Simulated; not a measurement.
# Bi2Au2Ho2, PBE: a self-consistent calculation at fixed positions

Program: an electronic-structure code (development build), plane waves with its own PAW datasets. The cell is disordered. It was generated, and needn't be a real material.

## Input

Lengths are in Å, energies in eV and positions fractional. Keys for the starting density, mixing and convergence are left out.

```yaml
crystal:
  lattice:
    - [5.350506, -0.676822, -1.01809]
    - [0.936836, 4.701632, -0.607412]
    - [0.600774, 0.276627, 5.843298]
  atoms:
    - { symbol: Bi, position: [0.764076, 0.929674, 0.065759] }
    - { symbol: Bi, position: [0.317042, 0.693075, 0.158126] }
    - { symbol: Au, position: [0.449704, 0.713966, 0.732004] }
    - { symbol: Au, position: [0.950273, 0.396636, 0.959198] }
    - { symbol: Ho, position: [0.932002, 0.597548, 0.487983] }
    - { symbol: Ho, position: [0.46365, 0.194649, 0.450488] }
kpoints:
  mp_grid: { grid: [4, 4, 3], shift: [0.5, 0.0, 0.0] }
magnetization:
  spin_polarized: false
scf:
  occupations: { method: fermi_dirac }
  lower_state_search: "off"
hamiltonian:
  pseudopotentials: { kind: paw }
  xc: pbe
basis:
  ecutwfc: 420
```

## Result

- Free energy: -73725.9404 eV per cell, -12287.6567 eV per atom (its zero depends on the PAW datasets)
- Energy extrapolated to zero smearing: -73725.2575 eV per cell
- Valence electrons: 110
- k-points at the start of the run: 24
- Spin: not polarised

Electrons near each atom are the smooth valence density's integral over a sphere (radii in Å: Bi 1.40, Au 1.40, Ho 1.40). The spheres may overlap, only waves up to 11 Å⁻¹ are summed, and the values aren't ionic charges.

| Atom | Electrons |
|---|---|
| Bi 1 | 13.08 |
| Bi 2 | 13.11 |
| Au 3 | 17.99 |
| Au 4 | 17.95 |
| Ho 5 | 19.00 |
| Ho 6 | 19.06 |

Long-wave Fourier components of the smooth valence density, as its integral over the cell times exp(-iG·r), in electrons:

| h k l | d, Å | Re | Im |
|---|---|---|---|
| 0 0 1 | 5.849 | -3.29 | -1.63 |
| 1 0 0 | 5.445 | -5.01 | 4.26 |
| 0 1 0 | 4.805 | -17.8 | 15.0 |
| 1 0 -1 | 4.167 | 15.0 | 9.30 |
| 1 0 1 | 3.825 | 12.4 | 2.48 |
| 0 1 -1 | 3.810 | 9.28 | 11.3 |
| 1 1 0 | 3.770 | -18.1 | 1.14 |
| 0 1 1 | 3.623 | -2.21 | -3.22 |
| 1 -1 0 | 3.456 | -24.6 | 4.08 |
| 1 1 -1 | 3.323 | -4.44 | -18.0 |
| 1 1 1 | 3.034 | 34.0 | -13.0 |
| 1 -1 -1 | 2.998 | 8.67 | 35.8 |
| 1 -1 1 | 2.953 | -11.6 | 36.0 |
| 0 0 2 | 2.924 | 24.8 | 0.26 |

This state isn't known to be the ground state.
